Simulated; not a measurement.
# NaFeZr2F11, a composed functional: a self-consistent calculation at fixed positions

Program: an electronic-structure code (development build), plane waves with its own PAW datasets. The cell is strained, with displaced atoms. It was generated, and needn't be a real material.

## Input

Lengths are in Å, energies in eV and positions fractional. Keys for the starting density, mixing and convergence are left out.

```yaml
crystal:
  lattice:
    - [4.549974, 3.370984, 0.000747]
    - [4.547266, -3.367337, -5.8e-05]
    - [3.437333, 0.000547, -6.97305]
  atoms:
    - { symbol: Na, position: [0.007721, 0.998678, 0.987463] }
    - { symbol: Fe, position: [0.003654, 0.995746, 0.501466] }
    - { symbol: Zr, position: [0.509598, 0.486848, 0.757517] }
    - { symbol: Zr, position: [0.496264, 0.507178, 0.244113] }
    - { symbol: F, position: [0.505432, 0.470187, 0.509278] }
    - { symbol: F, position: [0.338078, 0.676745, 0.00774] }
    - { symbol: F, position: [0.697907, 0.309896, 0.008154] }
    - { symbol: F, position: [0.200902, 0.278479, 0.350605] }
    - { symbol: F, position: [0.726727, 0.715712, 0.663006] }
    - { symbol: F, position: [0.273555, 0.250751, 0.906892] }
    - { symbol: F, position: [0.701698, 0.75282, 0.130747] }
    - { symbol: F, position: [0.215487, 0.813783, 0.67081] }
    - { symbol: F, position: [0.161879, 0.784268, 0.300385] }
    - { symbol: F, position: [0.790946, 0.183936, 0.322745] }
    - { symbol: F, position: [0.813808, 0.251996, 0.682801] }
kpoints:
  mp_grid: { grid: [4, 4, 3], shift: [0.5, 0.0, 0.0] }
magnetization:
  spin_polarized: false
scf:
  occupations: { method: gaussian, width: 0.2814 }
  lower_state_search: "off"
hamiltonian:
  pseudopotentials: { kind: paw }
  xc: { exchange: pbe, correlation: lyp }
basis:
  ecutwfc: 420
```

## Result

- Free energy: -23253.0366 eV per cell, -1550.2024 eV per atom (its zero depends on the PAW datasets)
- Energy extrapolated to zero smearing: -23253.0085 eV per cell
- Valence electrons: 126
- k-points at the start of the run: 24
- Spin: not polarised

Electrons near each atom are the smooth valence density's integral over a sphere (radii in Å: Na 1.40, Fe 1.40, Zr 1.40, F 0.96). The spheres may overlap, only waves up to 11 Å⁻¹ are summed, and the values aren't ionic charges.

| Atom | Electrons |
|---|---|
| Na 1 | 8.49 |
| Fe 2 | 15.61 |
| Zr 3 | 10.86 |
| Zr 4 | 10.39 |
| F 5 | 6.83 |
| F 6 | 6.74 |
| F 7 | 6.72 |
| F 8 | 6.70 |
| F 9 | 6.80 |
| F 10 | 6.75 |
| F 11 | 6.77 |
| F 12 | 6.73 |
| F 13 | 6.71 |
| F 14 | 6.72 |
| F 15 | 6.78 |

Long-wave Fourier components of the smooth valence density, as its integral over the cell times exp(-iG·r), in electrons:

| h k l | d, Å | Re | Im |
|---|---|---|---|
| 0 0 1 | 6.973 | -7.11 | -0.83 |
| 1 0 0 | 5.198 | -0.65 | 0.80 |
| 0 1 0 | 5.194 | -3.43 | -1.58 |
| 1 0 1 | 4.877 | -14.5 | -3.04 |
| 0 1 1 | 4.874 | -6.65 | -0.71 |
| 1 1 1 | 4.492 | -5.99 | 0.45 |
| 1 1 0 | 4.080 | 53.5 | -4.61 |
| 1 0 -1 | 3.699 | -8.58 | 1.10 |
| 0 1 -1 | 3.696 | -6.21 | 1.71 |
| 1 1 2 | 3.532 | 2.72 | -0.80 |
| 0 0 2 | 3.487 | 5.31 | -2.05 |
| 1 -1 0 | 3.369 | 33.2 | 0.14 |
| 1 0 2 | 3.367 | 34.1 | 1.89 |
| 0 1 2 | 3.366 | 41.2 | -2.02 |

This state isn't known to be the ground state.
